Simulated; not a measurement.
# Ni12C4, PBE: a self-consistent calculation at fixed positions

Program: an electronic-structure code (development build), plane waves with its own PAW datasets. The cell is disordered. It was generated, and needn't be a real material.

## Input

Lengths are in Å, energies in eV and positions fractional. Keys for the starting density, mixing and convergence are left out.

```yaml
crystal:
  lattice:
    - [4.321236, -0.675847, -4.42199]
    - [-0.757968, 4.185681, -0.32634]
    - [1.885601, -0.016911, 4.671235]
  atoms:
    - { symbol: Ni, position: [0.32078, 0.492327, 0.366512] }
    - { symbol: Ni, position: [0.621116, 0.037054, 0.059906] }
    - { symbol: Ni, position: [0.91987, 0.769056, 0.705302] }
    - { symbol: Ni, position: [0.889834, 0.280326, 0.732791] }
    - { symbol: Ni, position: [0.985371, 0.167583, 0.201771] }
    - { symbol: Ni, position: [0.275826, 0.991988, 0.229436] }
    - { symbol: Ni, position: [0.414422, 0.136166, 0.664449] }
    - { symbol: Ni, position: [0.634638, 0.40138, 0.380228] }
    - { symbol: Ni, position: [0.973001, 0.638786, 0.153315] }
    - { symbol: Ni, position: [0.593638, 0.548471, 0.993306] }
    - { symbol: Ni, position: [0.20655, 0.622691, 0.673725] }
    - { symbol: Ni, position: [0.604818, 0.884138, 0.446402] }
    - { symbol: C, position: [0.187699, 0.278524, 0.98492] }
    - { symbol: C, position: [0.11178, 0.108086, 0.660362] }
    - { symbol: C, position: [0.325847, 0.636456, 0.056905] }
    - { symbol: C, position: [0.305594, 0.018997, 0.9123] }
kpoints:
  mp_grid: { grid: [3, 5, 4], shift: [0.5, 0.0, 0.0] }
magnetization:
  spin_polarized: false
scf:
  occupations: { method: fermi_dirac }
  lower_state_search: "off"
hamiltonian:
  pseudopotentials: { kind: paw }
  xc: pbe
basis:
  ecutwfc: 420
```

## Result

- Free energy: -71048.4015 eV per cell, -4440.5251 eV per atom (its zero depends on the PAW datasets)
- Energy extrapolated to zero smearing: -71048.1753 eV per cell
- Valence electrons: 232
- k-points at the start of the run: 31
- Spin: not polarised

Electrons near each atom are the smooth valence density's integral over a sphere (radii in Å: Ni 1.38, C 1.06). The spheres may overlap, only waves up to 11 Å⁻¹ are summed, and the values aren't ionic charges.

| Atom | Electrons |
|---|---|
| Ni 1 | 20.56 |
| Ni 2 | 19.78 |
| Ni 3 | 19.63 |
| Ni 4 | 19.77 |
| Ni 5 | 19.41 |
| Ni 6 | 21.05 |
| Ni 7 | 20.10 |
| Ni 8 | 19.73 |
| Ni 9 | 19.01 |
| Ni 10 | 19.32 |
| Ni 11 | 19.82 |
| Ni 12 | 19.76 |
| C 13 | 5.14 |
| C 14 | 4.74 |
| C 15 | 4.84 |
| C 16 | 5.36 |

Long-wave Fourier components of the smooth valence density, as its integral over the cell times exp(-iG·r), in electrons:

| h k l | d, Å | Re | Im |
|---|---|---|---|
| 1 0 0 | 5.514 | -8.12 | -1.07 |
| 1 0 -1 | 4.595 | 12.9 | -2.54 |
| 0 0 1 | 4.492 | -5.26 | -14.7 |
| 0 1 0 | 4.084 | -2.31 | -2.72 |
| 1 -1 0 | 3.775 | -12.1 | -6.08 |
| 0 1 -1 | 3.449 | 8.30 | 2.33 |
| 1 1 -1 | 3.093 | 17.3 | -8.13 |
| 1 -1 -1 | 3.014 | -3.58 | 4.41 |
| 2 0 -1 | 3.003 | 40.8 | -11.3 |
| 1 1 0 | 2.942 | -3.66 | 6.16 |
| 1 0 1 | 2.917 | 7.64 | 22.7 |
| 1 -1 1 | 2.780 | 6.26 | -15.4 |
| 2 0 0 | 2.757 | 12.5 | -1.50 |
| 0 1 1 | 2.722 | 1.06 | -2.80 |

This state isn't known to be the ground state.
